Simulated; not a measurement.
# Al2Yb2Sb2S8, PBE: a self-consistent calculation at fixed positions

Program: an electronic-structure code (development build), plane waves with its own PAW datasets. The cell is a slab in vacuum. It was generated, and needn't be a real material.

## Input

Lengths are in Å, energies in eV and positions fractional. Keys for the starting density, mixing and convergence are left out.

```yaml
crystal:
  lattice:
    - [6.600095, 0.0, 0.0]
    - [0.012995, 9.036529, 0.0]
    - [0.0, 0.0, 20.027606]
  atoms:
    - { symbol: Al, position: [0.188689, 0.884897, 0.224342] }
    - { symbol: Al, position: [0.677016, 0.880859, 0.064396] }
    - { symbol: Yb, position: [0.159422, 0.371842, 0.206451], spin: 1.0 }
    - { symbol: Yb, position: [0.669356, 0.384915, 0.079234], spin: 1.0 }
    - { symbol: Sb, position: [0.687995, 0.145253, 0.205772] }
    - { symbol: Sb, position: [0.20639, 0.599996, 0.081918] }
    - { symbol: S, position: [0.426023, 0.169913, 0.145002] }
    - { symbol: S, position: [0.941094, 0.589057, 0.139734] }
    - { symbol: S, position: [0.926138, 0.1574, 0.13668] }
    - { symbol: S, position: [0.427991, 0.591502, 0.152125] }
    - { symbol: S, position: [0.211799, 0.809489, 0.026735] }
    - { symbol: S, position: [0.678136, 0.942044, 0.264221] }
    - { symbol: S, position: [0.733246, 0.355217, 0.258551] }
    - { symbol: S, position: [0.257715, 0.408817, 0.022199] }
kpoints:
  mp_grid: { grid: [3, 2, 1], shift: [0.5, 0.5, 0.0] }
magnetization:
  spin_polarized: true
scf:
  occupations: { method: gaussian, width: 0.0472 }
hamiltonian:
  pseudopotentials: { kind: paw }
  xc: pbe
basis:
  ecutwfc: 420
```

## Result

- Free energy: -48849.3403 eV per cell, -3489.2386 eV per atom (its zero depends on the PAW datasets)
- Energy extrapolated to zero smearing: -48849.3403 eV per cell
- Valence electrons: 132
- k-points at the start of the run: 3
- Spin: collinear, with every site's spin moment under 0.01 μB

Electrons near each atom are the smooth valence density's integral over a sphere (radii in Å: Al 1.40, Yb 1.40, Sb 1.40, S 1.32). The spheres may overlap, only waves up to 11 Å⁻¹ are summed, and the values aren't ionic charges.

| Atom | Electrons |
|---|---|
| Al 1 | 1.45 |
| Al 2 | 1.46 |
| Yb 3 | 22.06 |
| Yb 4 | 22.04 |
| Sb 5 | 14.11 |
| Sb 6 | 14.31 |
| S 7 | 5.60 |
| S 8 | 5.64 |
| S 9 | 5.63 |
| S 10 | 5.73 |
| S 11 | 5.39 |
| S 12 | 5.39 |
| S 13 | 5.45 |
| S 14 | 5.53 |

Long-wave Fourier components of the smooth valence density, as its integral over the cell times exp(-iG·r), in electrons:

| h k l | d, Å | Re | Im |
|---|---|---|---|
| 0 0 1 | 20.028 | 72.6 | -91.6 |
| 0 0 2 | 10.014 | -18.0 | -76.8 |
| 0 1 0 | 9.037 | -36.3 | -34.6 |
| 0 1 1 | 8.237 | -60.8 | 7.68 |
| 0 1 -1 | 8.237 | 2.13 | -31.3 |
| 0 1 2 | 6.709 | -31.5 | 51.6 |
| 0 1 -2 | 6.709 | 8.70 | -6.67 |
| 0 0 3 | 6.676 | -31.1 | -14.6 |
| 1 0 0 | 6.600 | -2.06 | -0.67 |
| 1 0 1 | 6.269 | 0.61 | -6.30 |
| 1 0 -1 | 6.269 | -6.89 | -5.00 |
| 1 0 2 | 5.511 | -7.80 | -4.96 |
| 1 0 -2 | 5.511 | -4.01 | -7.74 |
| 0 1 3 | 5.370 | 16.6 | 44.5 |

This state isn't known to be the ground state.
